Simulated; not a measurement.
# LaCoO3, B3LYP: a self-consistent calculation at fixed positions

Program: an electronic-structure code (development build), plane waves with its own PAW datasets. The cell matches entry 4124852 of the Crystallography Open Database, at 1.034 times its volume per atom.

## Input

Lengths are in Å, energies in eV and positions fractional. Keys for the starting density, mixing and convergence are left out.

```yaml
crystal:
  lattice:
    - [3.862488, 0.0, 0.0]
    - [0.0, 3.862488, 0.0]
    - [0.0, 0.0, 3.862488]
  atoms:
    - { symbol: La, position: [0.0, 0.0, 0.0], spin: 0.0 }
    - { symbol: Co, position: [0.5, 0.5, 0.5], spin: 3.0 }
    - { symbol: O, position: [0.5, 0.5, 0.0], spin: 0.0 }
    - { symbol: O, position: [0.0, 0.5, 0.5], spin: 0.0 }
    - { symbol: O, position: [0.5, 0.0, 0.5], spin: 0.0 }
kpoints:
  mp_grid: { grid: [5, 5, 5], shift: [0, 0, 0] }
magnetization:
  spin_polarized: true
scf:
  occupations: { method: fermi_dirac, width: 0.0149 }
hamiltonian:
  pseudopotentials: { kind: paw }
  xc: b3lyp
basis:
  ecutwfc: 420
```

## Result

- Free energy: -13110.2063 eV per cell, -2622.0413 eV per atom (its zero depends on the PAW datasets)
- Energy extrapolated to zero smearing: -13110.2063 eV per cell
- Valence electrons: 46
- k-points at the start of the run: 10
- Spin: collinear, with every site's spin moment under 0.01 μB

Electrons near each atom are the smooth valence density's integral over a sphere (radii in Å: La 1.40, Co 1.39, O 0.95). The spheres may overlap, only waves up to 11 Å⁻¹ are summed, and the values aren't ionic charges.

| Atom | Electrons |
|---|---|
| La 1 | 7.97 |
| Co 2 | 17.61 |
| O 3 | 5.75 |
| O 4 | 5.75 |
| O 5 | 5.75 |

Long-wave Fourier components of the smooth valence density, as its integral over the cell times exp(-iG·r), in electrons:

| h k l | d, Å | Re | Im |
|---|---|---|---|
| 0 0 1 | 3.862 | -13.3 | 0.00 |
| 0 1 0 | 3.862 | -13.3 | 0.00 |
| 1 0 0 | 3.862 | -13.3 | 0.00 |
| 0 1 1 | 2.731 | 10.9 | 0.00 |
| 0 1 -1 | 2.731 | 10.9 | 0.00 |
| 1 0 1 | 2.731 | 10.9 | 0.00 |
| 1 0 -1 | 2.731 | 10.9 | 0.00 |
| 1 1 0 | 2.731 | 10.9 | 0.00 |
| 1 -1 0 | 2.731 | 10.9 | 0.00 |
| 1 1 1 | 2.230 | 2.21 | 0.00 |
| 1 1 -1 | 2.230 | 2.21 | 0.00 |
| 1 -1 1 | 2.230 | 2.21 | 0.00 |
| 1 -1 -1 | 2.230 | 2.21 | 0.00 |
| 0 0 2 | 1.931 | 19.1 | 0.00 |

This state isn't known to be the ground state. A hybrid can settle in a wrong state on a partly filled d or f shell, so these values are doubtful.
